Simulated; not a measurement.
# RuCl, PBE: a self-consistent calculation at fixed positions

Program: an electronic-structure code (development build), plane waves with its own PAW datasets. The cell is a known structure type with other elements put in, at an estimated volume. It was generated, and needn't be a real material.

## Input

Lengths are in Å, energies in eV and positions fractional. Keys for the starting density, mixing and convergence are left out.

```yaml
crystal:
  lattice:
    - [4.084708, 0.0, 0.0]
    - [0.0, 4.084708, 0.0]
    - [0.0, 0.0, 4.084708]
  atoms:
    - { symbol: Ru, position: [0.0, 0.0, 0.0] }
    - { symbol: Cl, position: [0.5, 0.5, 0.5] }
kpoints:
  mp_grid: { grid: [5, 5, 5], shift: [0.5, 0.5, 0.5] }
magnetization:
  spin_polarized: false
scf:
  occupations: { method: gaussian, width: 0.0168 }
  lower_state_search: "off"
hamiltonian:
  pseudopotentials: { kind: paw }
  xc: pbe
basis:
  ecutwfc: 420
```

## Result

- Free energy: -6952.7345 eV per cell, -3476.3672 eV per atom (its zero depends on the PAW datasets)
- Energy extrapolated to zero smearing: -6952.7325 eV per cell
- Valence electrons: 23
- k-points at the start of the run: 10
- Spin: not polarised

Electrons near each atom are the smooth valence density's integral over a sphere (radii in Å: Ru 1.40, Cl 1.28). The spheres may overlap, only waves up to 11 Å⁻¹ are summed, and the values aren't ionic charges.

| Atom | Electrons |
|---|---|
| Ru 1 | 14.32 |
| Cl 2 | 5.99 |

Long-wave Fourier components of the smooth valence density, as its integral over the cell times exp(-iG·r), in electrons:

| h k l | d, Å | Re | Im |
|---|---|---|---|
| 0 0 1 | 4.085 | 6.99 | 0.00 |
| 0 1 0 | 4.085 | 6.99 | 0.00 |
| 1 0 0 | 4.085 | 6.99 | 0.00 |
| 0 1 1 | 2.888 | 12.6 | 0.00 |
| 0 1 -1 | 2.888 | 12.6 | 0.00 |
| 1 0 1 | 2.888 | 12.6 | 0.00 |
| 1 0 -1 | 2.888 | 12.6 | 0.00 |
| 1 1 0 | 2.888 | 12.6 | 0.00 |
| 1 -1 0 | 2.888 | 12.6 | 0.00 |
| 1 1 1 | 2.358 | 5.37 | 0.00 |
| 1 1 -1 | 2.358 | 5.37 | 0.00 |
| 1 -1 1 | 2.358 | 5.37 | 0.00 |
| 1 -1 -1 | 2.358 | 5.37 | 0.00 |
| 0 0 2 | 2.042 | 7.64 | 0.00 |

This state isn't known to be the ground state.
